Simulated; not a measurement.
# Ca3Li3Al3, a composed functional: a self-consistent calculation at fixed positions

Program: an electronic-structure code (development build), plane waves with its own PAW datasets. The cell is a known structure type with other elements put in, at an estimated volume. It was generated, and needn't be a real material.

## Input

Lengths are in Å, energies in eV and positions fractional. Keys for the starting density, mixing and convergence are left out.

```yaml
crystal:
  lattice:
    - [2.217998, 3.841683, 0.0]
    - [-2.217998, 3.841683, 0.0]
    - [0.0, 0.0, 9.88275]
  atoms:
    - { symbol: Ca, position: [0.0, 0.0, 0.3342] }
    - { symbol: Ca, position: [0.0, 0.0, 0.6658] }
    - { symbol: Ca, position: [0.0, 0.0, 0.0] }
    - { symbol: Li, position: [0.6667, 0.6666, 0.208] }
    - { symbol: Li, position: [0.6666, 0.6667, 0.792] }
    - { symbol: Li, position: [0.3333, 0.3334, 0.5] }
    - { symbol: Al, position: [0.3333, 0.3334, 0.1533] }
    - { symbol: Al, position: [0.3334, 0.3333, 0.8467] }
    - { symbol: Al, position: [0.6667, 0.6666, 0.5] }
kpoints:
  mp_grid: { grid: [5, 5, 2], shift: [0.0, 0.0, 0.0] }
magnetization:
  spin_polarized: false
scf:
  occupations: { method: methfessel_paxton, width: 0.0655 }
  lower_state_search: "off"
hamiltonian:
  pseudopotentials: { kind: paw }
  xc: { exchange: { rpbe: 0.69, rpw86: 0.31 }, correlation: lda }
basis:
  ecutwfc: 420
```

## Result

- Free energy: -7831.6123 eV per cell, -870.1791 eV per atom (its zero depends on the PAW datasets)
- Energy extrapolated to zero smearing: -7831.6098 eV per cell
- Valence electrons: 48
- k-points at the start of the run: 26
- Spin: not polarised

Electrons near each atom are the smooth valence density's integral over a sphere (radii in Å: Ca 1.40, Li 1.40, Al 1.40). The spheres may overlap, only waves up to 11 Å⁻¹ are summed, and the values aren't ionic charges.

| Atom | Electrons |
|---|---|
| Ca 1 | 8.63 |
| Ca 2 | 8.63 |
| Ca 3 | 8.63 |
| Li 4 | 2.97 |
| Li 5 | 2.97 |
| Li 6 | 2.97 |
| Al 7 | 2.15 |
| Al 8 | 2.15 |
| Al 9 | 2.21 |

Long-wave Fourier components of the smooth valence density, as its integral over the cell times exp(-iG·r), in electrons:

| h k l | d, Å | Re | Im |
|---|---|---|---|
| 0 0 1 | 9.883 | -1.08 | 0.00 |
| 0 0 2 | 4.941 | -1.06 | 0.00 |
| 0 1 0 | 3.842 | 15.2 | 0.86 |
| 1 0 0 | 3.842 | 15.2 | 0.86 |
| 1 1 0 | 3.842 | 15.2 | -0.86 |
| 0 1 1 | 3.581 | 0.37 | 0.85 |
| 0 1 -1 | 3.581 | 0.37 | 0.85 |
| 1 0 1 | 3.581 | 0.36 | 0.85 |
| 1 0 -1 | 3.581 | 0.36 | 0.85 |
| 1 1 1 | 3.581 | 0.37 | -0.85 |
| 1 1 -1 | 3.581 | 0.37 | -0.85 |
| 0 0 3 | 3.294 | 10.9 | 0.00 |
| 0 1 2 | 3.033 | 0.70 | -3.63 |
| 0 1 -2 | 3.033 | 0.70 | -3.63 |

This state isn't known to be the ground state.
